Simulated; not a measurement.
# Cr4P4, a composed functional: a self-consistent calculation at fixed positions

Program: an electronic-structure code (development build), plane waves with its own PAW datasets. The cell is strained, with displaced atoms. It was generated, and needn't be a real material.

## Input

Lengths are in Å, energies in eV and positions fractional. Keys for the starting density, mixing and convergence are left out.

```yaml
crystal:
  lattice:
    - [6.124572, -0.111665, -0.025834]
    - [-0.100874, 5.436394, 0.017449]
    - [-0.013613, 0.010178, 3.220374]
  atoms:
    - { symbol: Cr, position: [0.176332, 0.981773, 0.251622] }
    - { symbol: Cr, position: [0.836141, 0.997979, 0.799994] }
    - { symbol: Cr, position: [0.625377, 0.511742, 0.739645] }
    - { symbol: Cr, position: [0.353794, 0.501811, 0.284027] }
    - { symbol: P, position: [0.63708, 0.17887, 0.27596] }
    - { symbol: P, position: [0.370667, 0.787858, 0.760841] }
    - { symbol: P, position: [0.13612, 0.310894, 0.768015] }
    - { symbol: P, position: [0.854169, 0.696152, 0.242787] }
kpoints:
  mp_grid: { grid: [3, 4, 6], shift: [0.5, 0.0, 0.0] }
magnetization:
  spin_polarized: false
scf:
  occupations: { method: fermi_dirac }
  lower_state_search: "off"
hamiltonian:
  pseudopotentials: { kind: paw }
  xc:
    exchange: { pbe: { weight: 1.0, kappa: 0.616, mu: 0.2658 } }
    correlation: pbe
basis:
  ecutwfc: 420
```

## Result

- Free energy: -16601.5427 eV per cell, -2075.1928 eV per atom (its zero depends on the PAW datasets)
- Energy extrapolated to zero smearing: -16601.4119 eV per cell
- Valence electrons: 76
- k-points at the start of the run: 38
- Spin: not polarised

Electrons near each atom are the smooth valence density's integral over a sphere (radii in Å: Cr 1.40, P 1.39). The spheres may overlap, only waves up to 11 Å⁻¹ are summed, and the values aren't ionic charges.

| Atom | Electrons |
|---|---|
| Cr 1 | 13.83 |
| Cr 2 | 14.04 |
| Cr 3 | 14.21 |
| Cr 4 | 14.32 |
| P 5 | 4.87 |
| P 6 | 5.23 |
| P 7 | 4.81 |
| P 8 | 4.94 |

Long-wave Fourier components of the smooth valence density, as the integral over the cell of the density times exp(-iG·r), in electrons:

| h k l | d, Å | Re | Im |
|---|---|---|---|
| 1 0 0 | 6.121 | -4.70 | -1.29 |
| 0 1 0 | 5.434 | -0.20 | 2.93 |
| 1 -1 0 | 4.140 | 22.4 | 1.54 |
| 1 1 0 | 3.991 | 22.9 | 0.78 |
| 0 0 1 | 3.220 | 0.35 | -0.24 |
| 2 0 0 | 3.061 | -13.8 | 0.48 |
| 1 0 -1 | 2.860 | 27.6 | 3.93 |
| 1 0 1 | 2.840 | -20.9 | 2.63 |
| 0 1 1 | 2.778 | 5.44 | -0.69 |
| 0 1 -1 | 2.763 | 4.71 | 1.05 |
| 0 2 0 | 2.717 | 30.4 | 0.30 |
| 2 -1 0 | 2.710 | -3.15 | 1.58 |
| 2 1 0 | 2.626 | -10.2 | 0.15 |
| 1 -1 -1 | 2.554 | 5.56 | -1.38 |

This state isn't known to be the ground state. Spin polarisation was switched off, and a magnetic state may lie much lower.
